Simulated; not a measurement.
# Ba3In2Br2O5, r2SCAN: a self-consistent calculation at fixed positions

Program: an electronic-structure code (development build), plane waves with its own PAW datasets. The cell is a known structure type with other elements put in, at an estimated volume. It was generated, and needn't be a real material.

## Input

Lengths are in Å, energies in eV and positions fractional. Keys for the starting density, mixing and convergence are left out.

```yaml
crystal:
  lattice:
    - [0.0, 4.250899, 0.0]
    - [4.250899, 0.0, 0.0]
    - [2.12545, 2.12545, -12.508637]
  atoms:
    - { symbol: Ba, position: [0.5, 0.5, 0.0] }
    - { symbol: Ba, position: [0.3386, 0.3386, 0.3228] }
    - { symbol: Ba, position: [0.6614, 0.6614, 0.6772] }
    - { symbol: In, position: [0.0822, 0.0822, 0.8356] }
    - { symbol: In, position: [0.9178, 0.9178, 0.1644] }
    - { symbol: Br, position: [0.2053, 0.2053, 0.5894] }
    - { symbol: Br, position: [0.7947, 0.7947, 0.4106] }
    - { symbol: O, position: [0.594, 0.094, 0.812] }
    - { symbol: O, position: [0.094, 0.594, 0.812] }
    - { symbol: O, position: [0.406, 0.906, 0.188] }
    - { symbol: O, position: [0.906, 0.406, 0.188] }
    - { symbol: O, position: [0.0, 0.0, 0.0] }
kpoints:
  mp_grid: { grid: [4, 4, 2], shift: [0.0, 0.0, 0.0] }
magnetization:
  spin_polarized: false
scf:
  occupations: { method: fermi_dirac }
  lower_state_search: "off"
hamiltonian:
  pseudopotentials: { kind: paw }
  xc: r2scan
basis:
  ecutwfc: 500
```

## Result

- Free energy: -37561.3222 eV per cell, -3130.1102 eV per atom (its zero depends on the PAW datasets)
- Energy extrapolated to zero smearing: -37561.3222 eV per cell
- Valence electrons: 100
- k-points at the start of the run: 14
- Spin: not polarised

Electrons near each atom are the smooth valence density's integral over a sphere (radii in Å: Ba 1.40, In 1.40, Br 1.40, O 0.95). The spheres may overlap, only waves up to 11 Å⁻¹ are summed, and the values aren't ionic charges.

| Atom | Electrons |
|---|---|
| Ba 1 | 7.30 |
| Ba 2 | 7.42 |
| Ba 3 | 7.42 |
| In 4 | 11.68 |
| In 5 | 11.68 |
| Br 6 | 6.22 |
| Br 7 | 6.22 |
| O 8 | 5.69 |
| O 9 | 5.69 |
| O 10 | 5.69 |
| O 11 | 5.69 |
| O 12 | 5.73 |

Long-wave Fourier components of the smooth valence density, as its integral over the cell times exp(-iG·r), in electrons:

| h k l | d, Å | Re | Im |
|---|---|---|---|
| 0 0 1 | 12.509 | 17.5 | 0.00 |
| 0 0 2 | 6.254 | -17.9 | 0.00 |
| 0 1 0 | 4.191 | 12.9 | 0.00 |
| 0 1 1 | 4.191 | 12.9 | 0.00 |
| 1 0 0 | 4.191 | 12.9 | 0.00 |
| 1 0 1 | 4.191 | 12.9 | 0.00 |
| 0 0 3 | 4.170 | -15.9 | 0.00 |
| 0 1 -1 | 3.787 | 4.40 | 0.00 |
| 1 0 -1 | 3.787 | 4.40 | 0.00 |
| 0 1 2 | 3.787 | 4.40 | 0.00 |
| 1 0 2 | 3.787 | 4.40 | 0.00 |
| 0 1 3 | 3.240 | -8.77 | 0.00 |
| 0 1 -2 | 3.240 | -8.77 | 0.00 |
| 1 0 3 | 3.240 | -8.77 | 0.00 |

This state isn't known to be the ground state.
